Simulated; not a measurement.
# Hf5Pd4Si6, PBE: a self-consistent calculation at fixed positions

Program: an electronic-structure code (development build), plane waves with its own PAW datasets. The cell is a known structure type with other elements put in, then strained and with its atoms displaced. It was generated, and needn't be a real material.

## Input

Lengths are in Å, energies in eV and positions fractional. Keys for the starting density, mixing and convergence are left out.

```yaml
crystal:
  lattice:
    - [-2.006899, 4.740347, 6.618855]
    - [3.928662, 0.011282, -0.033839]
    - [2.033736, 4.599913, -6.509789]
  atoms:
    - { symbol: Hf, position: [0.996986, 0.975705, 0.005697] }
    - { symbol: Hf, position: [0.27159, 0.313775, 0.743358] }
    - { symbol: Hf, position: [0.70751, 0.750737, 0.263703] }
    - { symbol: Hf, position: [0.655554, 0.478731, 0.654559] }
    - { symbol: Hf, position: [0.342381, 0.504026, 0.343537] }
    - { symbol: Pd, position: [0.435962, 0.175485, 0.102837] }
    - { symbol: Pd, position: [0.894626, 0.157635, 0.572134] }
    - { symbol: Pd, position: [0.559423, 0.845306, 0.910549] }
    - { symbol: Pd, position: [0.111083, 0.850187, 0.418119] }
    - { symbol: Si, position: [0.735316, 0.355196, 0.018656] }
    - { symbol: Si, position: [0.988923, 0.357474, 0.288194] }
    - { symbol: Si, position: [0.262867, 0.676, 0.979577] }
    - { symbol: Si, position: [0.026142, 0.672867, 0.7343] }
    - { symbol: Si, position: [0.414002, 0.894533, 0.605155] }
    - { symbol: Si, position: [0.592314, 0.084486, 0.419763] }
kpoints:
  mp_grid: { grid: [3, 5, 3], shift: [0.0, 0.0, 0.0] }
magnetization:
  spin_polarized: false
scf:
  occupations: { method: fermi_dirac }
  lower_state_search: "off"
hamiltonian:
  pseudopotentials: { kind: paw }
  xc: pbe
basis:
  ecutwfc: 420
```

## Result

- Free energy: -110323.7165 eV per cell, -7354.9144 eV per atom (its zero depends on the PAW datasets)
- Energy extrapolated to zero smearing: -110323.6067 eV per cell
- Valence electrons: 226
- k-points at the start of the run: 23
- Spin: not polarised

Electrons near each atom are the smooth valence density's integral over a sphere (radii in Å: Hf 1.40, Pd 1.40, Si 1.40). The spheres may overlap, only waves up to 11 Å⁻¹ are summed, and the values aren't ionic charges.

| Atom | Electrons |
|---|---|
| Hf 1 | 23.80 |
| Hf 2 | 24.16 |
| Hf 3 | 24.11 |
| Hf 4 | 24.16 |
| Hf 5 | 24.13 |
| Pd 6 | 17.70 |
| Pd 7 | 17.66 |
| Pd 8 | 17.74 |
| Pd 9 | 17.71 |
| Si 10 | 3.76 |
| Si 11 | 3.87 |
| Si 12 | 3.91 |
| Si 13 | 3.84 |
| Si 14 | 4.09 |
| Si 15 | 4.14 |

Long-wave Fourier components of the smooth valence density, as its integral over the cell times exp(-iG·r), in electrons:

| h k l | d, Å | Re | Im |
|---|---|---|---|
| 1 0 0 | 7.688 | -16.9 | -1.48 |
| 0 0 1 | 7.520 | -8.17 | -2.47 |
| 1 0 -1 | 6.545 | -5.74 | -2.95 |
| 1 0 1 | 4.669 | -5.57 | 1.26 |
| 2 0 -1 | 3.989 | 23.9 | 4.07 |
| 1 0 -2 | 3.918 | 4.55 | 3.40 |
| 2 0 0 | 3.844 | -5.22 | -4.42 |
| 1 -1 -1 | 3.780 | 2.07 | -0.07 |
| 0 0 2 | 3.760 | -7.92 | 0.60 |
| 0 1 0 | 3.745 | 0.64 | 1.77 |
| 0 1 1 | 3.629 | 67.9 | -4.06 |
| 1 -1 0 | 3.613 | 61.3 | 6.40 |
| 2 0 -2 | 3.273 | 52.5 | 7.80 |
| 2 -1 -1 | 3.197 | 6.96 | -17.8 |

This state isn't known to be the ground state.
